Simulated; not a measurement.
# Cu4Sc2O4F2, PBEsol: a self-consistent calculation at fixed positions

Program: an electronic-structure code (development build), plane waves with its own PAW datasets. The cell is a stack of two films. It was generated, and needn't be a real material.

## Input

Lengths are in Å, energies in eV and positions fractional. Keys for the starting density, mixing and convergence are left out.

```yaml
crystal:
  lattice:
    - [3.12672, 0.014996, -0.027456]
    - [1.576322, 2.663317, -0.030768]
    - [-0.150516, -0.107867, 17.315112]
  atoms:
    - { symbol: Cu, position: [0.377988, 0.249631, 0.652376], spin: 1.0 }
    - { symbol: Cu, position: [0.140219, 0.824547, 0.29845], spin: 1.0 }
    - { symbol: Sc, position: [0.806156, 0.515556, 0.483154] }
    - { symbol: Sc, position: [0.741132, 0.497113, 0.123144] }
    - { symbol: O, position: [0.370191, 0.215507, 0.541983] }
    - { symbol: O, position: [0.106592, 0.881748, 0.197797] }
    - { symbol: O, position: [0.49642, 0.188211, 0.057089] }
    - { symbol: O, position: [0.048456, 0.880485, 0.415267] }
    - { symbol: Cu, position: [0.030909, 0.769584, 0.760871], spin: 1.0 }
    - { symbol: Cu, position: [0.363243, 0.070535, 0.896677], spin: 1.0 }
    - { symbol: F, position: [0.425483, 0.064869, 0.805806] }
    - { symbol: F, position: [0.627709, 0.449397, 0.941558] }
kpoints:
  mp_grid: { grid: [7, 7, 1], shift: [0.5, 0.5, 0.0] }
magnetization:
  spin_polarized: true
scf:
  occupations: { method: fermi_dirac, width: 0.0449 }
hamiltonian:
  pseudopotentials: { kind: paw }
  xc: pbesol
basis:
  ecutwfc: 420
```

## Result

- Free energy: -34423.4884 eV per cell, -2868.6240 eV per atom (its zero depends on the PAW datasets)
- Energy extrapolated to zero smearing: -34423.4698 eV per cell
- Valence electrons: 136
- k-points at the start of the run: 25
- Spin: collinear
- Total spin moment of the cell: about 0.8 μB

Electrons near each atom are the smooth valence density's integral over a sphere (radii in Å: Cu 1.40, Sc 1.40, O 0.95, F 0.96). The spheres may overlap, only waves up to 11 Å⁻¹ are summed, and the values aren't ionic charges. The spin moments are the program's own, from other spheres that don't overlap.

| Atom | Electrons | Spin moment, μB |
|---|---|---|
| Cu 1 | 18.57 | 0.00 |
| Cu 2 | 18.83 | 0.20 |
| Sc 3 | 10.51 | 0.00 |
| Sc 4 | 10.22 | 0.00 |
| O 5 | 5.80 | 0.00 |
| O 6 | 5.72 | 0.05 |
| O 7 | 5.65 | 0.08 |
| O 8 | 5.68 | 0.01 |
| Cu 9 | 19.10 | 0.04 |
| Cu 10 | 20.27 | 0.30 |
| F 11 | 7.01 | 0.03 |
| F 12 | 6.73 | 0.09 |

Long-wave Fourier components of the smooth valence density, as its integral over the cell times exp(-iG·r), in electrons:

| h k l | d, Å | Re | Im |
|---|---|---|---|
| 0 0 1 | 17.312 | 2.30 | 18.7 |
| 0 0 2 | 8.656 | -16.7 | 8.99 |
| 0 0 3 | 5.771 | -2.53 | 3.94 |
| 0 0 4 | 4.328 | -2.31 | 2.10 |
| 0 0 5 | 3.462 | -27.1 | 0.44 |
| 0 0 6 | 2.885 | -8.73 | 23.0 |
| 1 1 0 | 2.705 | -4.45 | 15.0 |
| 1 0 0 | 2.683 | -2.77 | -27.6 |
| 1 1 -1 | 2.682 | 13.4 | 21.8 |
| 1 1 1 | 2.664 | -19.2 | -44.3 |
| 0 1 0 | 2.656 | 17.2 | 0.86 |
| 1 0 -1 | 2.655 | -23.3 | 22.7 |
| 1 0 1 | 2.648 | -3.87 | -13.3 |
| 0 1 -1 | 2.630 | -13.1 | -9.15 |

This state isn't known to be the ground state.
